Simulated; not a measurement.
# O8Ni2Mn4, r2SCAN: a self-consistent calculation at fixed positions

Program: an electronic-structure code (development build), plane waves with its own PAW datasets. The cell is a slab in vacuum. It was generated, and needn't be a real material.

## Input

Lengths are in Å, energies in eV and positions fractional. Keys for the starting density, mixing and convergence are left out.

```yaml
crystal:
  lattice:
    - [6.107828, 0.0, 0.0]
    - [2.890306, 5.202622, 0.0]
    - [0.0, 0.0, 21.00959131]
  atoms:
    - { symbol: O, position: [0.572464, 0.608232, 0.53404848] }
    - { symbol: O, position: [0.898085, 0.454819, 0.41119538] }
    - { symbol: O, position: [0.069161, 0.614331, 0.52644649] }
    - { symbol: O, position: [0.079099, 0.100131, 0.53062271] }
    - { symbol: O, position: [0.57594, 0.098449, 0.52940385] }
    - { symbol: O, position: [0.878576, 0.948891, 0.40615948] }
    - { symbol: O, position: [0.382601, 0.416939, 0.40457712] }
    - { symbol: O, position: [0.481706, 0.868357, 0.40560775] }
    - { symbol: Ni, position: [0.037758, 0.110196, 0.43702349] }
    - { symbol: Ni, position: [0.433587, 0.41706, 0.49262698] }
    - { symbol: Mn, position: [0.864503, 0.924102, 0.59542288] }
    - { symbol: Mn, position: [0.910928, 0.428056, 0.58639035] }
    - { symbol: Mn, position: [0.425098, 0.952146, 0.58115944] }
    - { symbol: Mn, position: [0.734586, 0.762595, 0.46734442] }
kpoints:
  mp_grid: { grid: [4, 4, 1], shift: [0.0, 0.0, 0.0] }
magnetization:
  spin_polarized: false
scf:
  occupations: { method: fermi_dirac }
  lower_state_search: "off"
hamiltonian:
  pseudopotentials: { kind: paw }
  xc: r2scan
efield:
  axis: 3
  dipole_correction: true
  amplitude: 0.179
basis:
  ecutwfc: 500
```

## Result

- Free energy: -31829.0880 eV per cell, -2273.5063 eV per atom (its zero depends on the PAW datasets)
- Energy extrapolated to zero smearing: -31828.6565 eV per cell
- Valence electrons: 144
- k-points at the start of the run: 10
- Spin: not polarised

Electrons near each atom are the smooth valence density's integral over a sphere (radii in Å: O 0.95, Ni 1.38, Mn 1.40). The spheres may overlap, only waves up to 11 Å⁻¹ are summed, and the values aren't ionic charges.

| Atom | Electrons |
|---|---|
| O 1 | 5.61 |
| O 2 | 5.43 |
| O 3 | 5.52 |
| O 4 | 5.54 |
| O 5 | 5.69 |
| O 6 | 5.44 |
| O 7 | 5.28 |
| O 8 | 5.35 |
| Ni 9 | 17.78 |
| Ni 10 | 17.96 |
| Mn 11 | 14.05 |
| Mn 12 | 14.11 |
| Mn 13 | 14.47 |
| Mn 14 | 14.61 |

Long-wave Fourier components of the smooth valence density, as its integral over the cell times exp(-iG·r), in electrons:

| h k l | d, Å | Re | Im |
|---|---|---|---|
| 0 0 1 | 21.010 | -130 | 3.66 |
| 0 0 2 | 10.505 | 93.2 | -5.57 |
| 0 0 3 | 7.003 | -45.8 | 4.95 |
| 1 0 0 | 5.339 | 6.49 | 16.2 |
| 0 0 4 | 5.252 | 2.42 | -2.21 |
| 0 1 0 | 5.203 | 11.0 | 0.96 |
| 1 1 0 | 5.195 | -9.34 | -6.26 |
| 1 0 1 | 5.175 | -8.15 | -13.3 |
| 1 0 -1 | 5.175 | 0.02 | -14.2 |
| 0 1 1 | 5.050 | -11.5 | 2.39 |
| 0 1 -1 | 5.050 | -4.88 | -3.26 |
| 1 1 1 | 5.043 | 7.52 | -1.67 |
| 1 1 -1 | 5.043 | 7.93 | 11.6 |
| 1 0 2 | 4.760 | 3.65 | 7.80 |

This state isn't known to be the ground state.
